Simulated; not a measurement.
# Lu2Tl6B2, PBE: a self-consistent calculation at fixed positions

Program: an electronic-structure code (development build), plane waves with its own PAW datasets. The cell is a known structure type with other elements put in, at an estimated volume. It was generated, and needn't be a real material.

## Input

Lengths are in Å, energies in eV and positions fractional. Keys for the starting density, mixing and convergence are left out.

```yaml
crystal:
  lattice:
    - [3.247022, 5.624001, 0.0]
    - [-3.247022, 5.624001, 0.0]
    - [-3.247022, 1.874663, 7.13971]
  atoms:
    - { symbol: Lu, position: [0.0, 0.0, 0.0] }
    - { symbol: Lu, position: [0.5, 0.0, 0.5] }
    - { symbol: Tl, position: [0.9713, 0.7787, 0.75] }
    - { symbol: Tl, position: [0.25, 0.2213, 0.75] }
    - { symbol: Tl, position: [0.5287, 0.5, 0.75] }
    - { symbol: Tl, position: [0.0287, 0.2213, 0.25] }
    - { symbol: Tl, position: [0.75, 0.7787, 0.25] }
    - { symbol: Tl, position: [0.4713, 0.5, 0.25] }
    - { symbol: B, position: [0.25, 0.5, 0.75] }
    - { symbol: B, position: [0.75, 0.5, 0.25] }
kpoints:
  mp_grid: { grid: [4, 4, 3], shift: [0.0, 0.0, 0.5] }
magnetization:
  spin_polarized: false
scf:
  occupations: { method: fermi_dirac }
  lower_state_search: "off"
hamiltonian:
  pseudopotentials: { kind: paw }
  xc: pbe
basis:
  ecutwfc: 420
```

## Result

- Free energy: -98423.3227 eV per cell, -9842.3323 eV per atom (its zero depends on the PAW datasets)
- Energy extrapolated to zero smearing: -98423.2404 eV per cell
- Valence electrons: 134
- k-points at the start of the run: 17
- Spin: not polarised

Electrons near each atom are the smooth valence density's integral over a sphere (radii in Å: Lu 1.40, Tl 1.40, B 1.15). The spheres may overlap, only waves up to 11 Å⁻¹ are summed, and the values aren't ionic charges.

| Atom | Electrons |
|---|---|
| Lu 1 | 22.89 |
| Lu 2 | 22.89 |
| Tl 3 | 11.76 |
| Tl 4 | 11.76 |
| Tl 5 | 11.76 |
| Tl 6 | 11.76 |
| Tl 7 | 11.76 |
| Tl 8 | 11.76 |
| B 9 | 4.20 |
| B 10 | 4.20 |

Long-wave Fourier components of the smooth valence density, as its integral over the cell times exp(-iG·r), in electrons:

| h k l | d, Å | Re | Im |
|---|---|---|---|
| 0 1 0 | 4.979 | 24.9 | 0.00 |
| 1 0 -1 | 4.979 | 24.9 | 0.00 |
| 1 1 1 | 4.979 | 24.9 | 0.00 |
| 0 1 2 | 3.878 | 53.8 | 0.00 |
| 1 0 1 | 3.878 | 53.8 | 0.00 |
| 1 1 -1 | 3.878 | 53.8 | 0.00 |
| 0 0 2 | 3.570 | -15.1 | 0.00 |
| 1 -1 -1 | 3.247 | 19.9 | 0.00 |
| 2 1 0 | 3.247 | 19.9 | 0.00 |
| 1 2 1 | 3.247 | 19.9 | 0.00 |
| 1 2 2 | 2.956 | 31.4 | 0.00 |
| 1 -1 0 | 2.956 | 31.4 | 0.00 |
| 1 -1 -2 | 2.956 | -31.4 | 0.00 |
| 2 1 1 | 2.956 | -31.4 | 0.00 |

This state isn't known to be the ground state.
